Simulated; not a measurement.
# IBi2TeO4, r2SCAN: a self-consistent calculation at fixed positions

Program: an electronic-structure code (development build), plane waves with its own PAW datasets. The cell is a known structure type with other elements put in, at an estimated volume. It was generated, and needn't be a real material.

## Input

Lengths are in Å, energies in eV and positions fractional. Keys for the starting density, mixing and convergence are left out.

```yaml
crystal:
  lattice:
    - [3.974323, 0.0, 0.0]
    - [0.0, 3.974323, 0.0]
    - [0.0, 0.0, 9.747417]
  atoms:
    - { symbol: I, position: [0.0, 0.0, 0.5] }
    - { symbol: Bi, position: [0.5, 0.5, 0.7416] }
    - { symbol: Bi, position: [0.5, 0.5, 0.2584] }
    - { symbol: Te, position: [0.0, 0.0, 0.0] }
    - { symbol: O, position: [0.5, 0.0, 0.858] }
    - { symbol: O, position: [0.0, 0.5, 0.858] }
    - { symbol: O, position: [0.5, 0.0, 0.142] }
    - { symbol: O, position: [0.0, 0.5, 0.142] }
kpoints:
  mp_grid: { grid: [5, 5, 2], shift: [0.5, 0.5, 0.0] }
magnetization:
  spin_polarized: false
scf:
  occupations: { method: gaussian, width: 0.1404 }
  lower_state_search: "off"
hamiltonian:
  pseudopotentials: { kind: paw }
  xc: r2scan
basis:
  ecutwfc: 500
```

## Result

- Free energy: -41615.3158 eV per cell, -5201.9145 eV per atom (its zero depends on the PAW datasets)
- Energy extrapolated to zero smearing: -41615.3012 eV per cell
- Valence electrons: 87
- k-points at the start of the run: 12
- Spin: not polarised

Electrons near each atom are the smooth valence density's integral over a sphere (radii in Å: I 1.40, Bi 1.40, Te 1.40, O 0.95). The spheres may overlap, only waves up to 11 Å⁻¹ are summed, and the values aren't ionic charges.

| Atom | Electrons |
|---|---|
| I 1 | 15.12 |
| Bi 2 | 12.64 |
| Bi 3 | 12.64 |
| Te 4 | 13.67 |
| O 5 | 5.63 |
| O 6 | 5.63 |
| O 7 | 5.63 |
| O 8 | 5.63 |

Long-wave Fourier components of the smooth valence density, as its integral over the cell times exp(-iG·r), in electrons:

| h k l | d, Å | Re | Im |
|---|---|---|---|
| 0 0 1 | 9.747 | 12.1 | 0.00 |
| 0 0 2 | 4.874 | -0.75 | 0.00 |
| 0 1 0 | 3.974 | 3.84 | 0.00 |
| 1 0 0 | 3.974 | 3.84 | 0.00 |
| 0 0 3 | 3.249 | -15.1 | 0.00 |
| 0 1 2 | 3.080 | 35.8 | 0.00 |
| 0 1 -2 | 3.080 | 35.8 | 0.00 |
| 1 0 2 | 3.080 | 35.8 | 0.00 |
| 1 0 -2 | 3.080 | 35.8 | 0.00 |
| 1 1 0 | 2.810 | 15.6 | 0.00 |
| 1 -1 0 | 2.810 | 15.6 | 0.00 |
| 1 1 1 | 2.700 | -12.0 | 0.00 |
| 1 1 -1 | 2.700 | -12.0 | 0.00 |
| 1 -1 1 | 2.700 | -12.0 | 0.00 |

This state isn't known to be the ground state.
